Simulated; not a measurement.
# Se6Sn2Cu4, PBE: a self-consistent calculation at fixed positions

Program: an electronic-structure code (development build), plane waves with its own PAW datasets. The cell is strained, with displaced atoms. It was generated, and needn't be a real material.

## Input

Lengths are in Å, energies in eV and positions fractional. Keys for the starting density, mixing and convergence are left out.

```yaml
crystal:
  lattice:
    - [3.545912, 5.911454, 0.142463]
    - [3.388651, -5.820524, -0.047794]
    - [2.183171, -0.073776, -6.651198]
  atoms:
    - { symbol: Se, position: [0.766179, 0.245167, 0.002842] }
    - { symbol: Se, position: [0.24025, 0.758857, 0.517781] }
    - { symbol: Sn, position: [0.454034, 0.269982, 0.885397] }
    - { symbol: Sn, position: [0.267891, 0.462357, 0.383396] }
    - { symbol: Se, position: [0.052444, 0.900407, 0.012107] }
    - { symbol: Se, position: [0.885641, 0.044798, 0.506688] }
    - { symbol: Cu, position: [0.787479, 0.956536, 0.899615] }
    - { symbol: Cu, position: [0.950866, 0.809688, 0.383075] }
    - { symbol: Cu, position: [0.6241, 0.095516, 0.388061] }
    - { symbol: Cu, position: [0.105051, 0.625709, 0.890383] }
    - { symbol: Se, position: [0.404285, 0.601953, 0.99864] }
    - { symbol: Se, position: [0.590063, 0.417417, 0.503485] }
kpoints:
  mp_grid: { grid: [3, 3, 3], shift: [0.0, 0.0, 0.5] }
magnetization:
  spin_polarized: false
scf:
  occupations: { method: cold, width: 0.0344 }
  lower_state_search: "off"
hamiltonian:
  pseudopotentials: { kind: paw }
  xc: pbe
basis:
  ecutwfc: 420
```

## Result

- Free energy: -71365.8147 eV per cell, -5947.1512 eV per atom (its zero depends on the PAW datasets)
- Energy extrapolated to zero smearing: -71365.8147 eV per cell
- Valence electrons: 200
- k-points at the start of the run: 14
- Spin: not polarised

Electrons near each atom are the smooth valence density's integral over a sphere (radii in Å: Se 1.40, Sn 1.40, Cu 1.40). The spheres may overlap, only waves up to 11 Å⁻¹ are summed, and the values aren't ionic charges.

| Atom | Electrons |
|---|---|
| Se 1 | 15.24 |
| Se 2 | 15.19 |
| Sn 3 | 12.32 |
| Sn 4 | 12.33 |
| Se 5 | 15.23 |
| Se 6 | 15.35 |
| Cu 7 | 18.78 |
| Cu 8 | 18.83 |
| Cu 9 | 18.66 |
| Cu 10 | 18.70 |
| Se 11 | 15.14 |
| Se 12 | 15.12 |

Long-wave Fourier components of the smooth valence density, as its integral over the cell times exp(-iG·r), in electrons:

| h k l | d, Å | Re | Im |
|---|---|---|---|
| 0 0 1 | 6.678 | 1.47 | -0.44 |
| 1 -1 0 | 5.862 | -7.48 | 4.35 |
| 1 0 0 | 5.849 | 12.5 | 13.3 |
| 0 1 0 | 5.677 | 15.4 | 15.1 |
| 1 0 1 | 5.071 | 11.0 | -2.26 |
| 0 1 1 | 5.058 | -7.40 | -3.80 |
| 1 -1 -1 | 4.475 | -0.55 | 11.5 |
| 1 -1 1 | 4.339 | -4.49 | 5.28 |
| 1 0 -1 | 3.940 | 3.29 | -4.52 |
| 0 1 -1 | 3.840 | -4.32 | 7.71 |
| 2 -1 0 | 3.417 | 0.25 | 0.89 |
| 1 1 1 | 3.396 | 1.35 | -0.51 |
| 0 0 2 | 3.339 | 82.9 | 71.1 |
| 1 -2 0 | 3.315 | 4.54 | 0.71 |

This state isn't known to be the ground state.
